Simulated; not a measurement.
# Au12Zn4, PBE: a self-consistent calculation at fixed positions

Program: an electronic-structure code (development build), plane waves with its own PAW datasets. The cell is strained, with displaced atoms. It was generated, and needn't be a real material.

## Input

Lengths are in Å, energies in eV and positions fractional. Keys for the starting density, mixing and convergence are left out.

```yaml
crystal:
  lattice:
    - [0.101783, 5.683139, 0.130524]
    - [8.066693, -2.689852, 0.002219]
    - [-0.045344, -0.130734, -5.751271]
  atoms:
    - { symbol: Au, position: [0.500406, 0.498948, 0.733734] }
    - { symbol: Au, position: [0.982995, 0.499455, 0.254746] }
    - { symbol: Au, position: [0.499071, 0.51372, 0.244284] }
    - { symbol: Au, position: [0.026187, 0.504502, 0.754771] }
    - { symbol: Zn, position: [0.363741, 0.727659, 0.014239] }
    - { symbol: Zn, position: [0.112084, 0.270343, 0.516786] }
    - { symbol: Zn, position: [0.641021, 0.266871, 0.022713] }
    - { symbol: Zn, position: [0.859925, 0.720725, 0.515494] }
    - { symbol: Au, position: [0.159549, 0.326017, 0.991445] }
    - { symbol: Au, position: [0.329128, 0.675131, 0.496441] }
    - { symbol: Au, position: [0.82244, 0.660177, 0.998444] }
    - { symbol: Au, position: [0.675216, 0.33341, 0.48328] }
    - { symbol: Au, position: [0.180422, 0.013152, 0.703125] }
    - { symbol: Au, position: [0.307397, 0.006177, 0.171646] }
    - { symbol: Au, position: [0.813568, 0.997679, 0.315423] }
    - { symbol: Au, position: [0.670882, 0.001406, 0.804012] }
kpoints:
  mp_grid: { grid: [4, 3, 3], shift: [0.5, 0.5, 0.0] }
magnetization:
  spin_polarized: false
scf:
  occupations: { method: gaussian, width: 0.2379 }
  lower_state_search: "off"
hamiltonian:
  pseudopotentials: { kind: paw }
  xc: pbe
basis:
  ecutwfc: 420
```

## Result

- Free energy: -171058.1670 eV per cell, -10691.1354 eV per atom (its zero depends on the PAW datasets)
- Energy extrapolated to zero smearing: -171058.1155 eV per cell
- Valence electrons: 276
- k-points at the start of the run: 18
- Spin: not polarised

Electrons near each atom are the smooth valence density's integral over a sphere (radii in Å: Au 1.40, Zn 1.40). The spheres may overlap, only waves up to 11 Å⁻¹ are summed, and the values aren't ionic charges.

| Atom | Electrons |
|---|---|
| Au 1 | 18.51 |
| Au 2 | 18.65 |
| Au 3 | 18.57 |
| Au 4 | 18.63 |
| Zn 5 | 11.34 |
| Zn 6 | 11.40 |
| Zn 7 | 11.32 |
| Zn 8 | 11.33 |
| Au 9 | 18.30 |
| Au 10 | 18.36 |
| Au 11 | 18.45 |
| Au 12 | 18.38 |
| Au 13 | 17.77 |
| Au 14 | 17.77 |
| Au 15 | 17.75 |
| Au 16 | 17.73 |

Long-wave Fourier components of the smooth valence density, as its integral over the cell times exp(-iG·r), in electrons:

| h k l | d, Å | Re | Im |
|---|---|---|---|
| 0 1 0 | 8.113 | -40.5 | -0.66 |
| 0 0 1 | 5.746 | 0.85 | 0.25 |
| 1 0 0 | 5.419 | 1.36 | 0.96 |
| 1 -1 0 | 5.298 | -1.48 | 2.62 |
| 0 1 -1 | 4.723 | 1.76 | -3.00 |
| 0 1 1 | 4.657 | 3.83 | 1.04 |
| 0 2 0 | 4.056 | 47.5 | -8.43 |
| 1 0 -1 | 4.041 | -12.6 | -6.91 |
| 1 1 0 | 3.988 | -0.90 | -6.40 |
| 1 -1 -1 | 3.970 | 0.29 | -6.74 |
| 1 0 1 | 3.851 | 0.24 | -1.30 |
| 1 -2 0 | 3.847 | 1.44 | -1.78 |
| 1 -1 1 | 3.825 | -7.35 | -0.40 |
| 1 1 -1 | 3.344 | -27.0 | 4.09 |

This state isn't known to be the ground state.
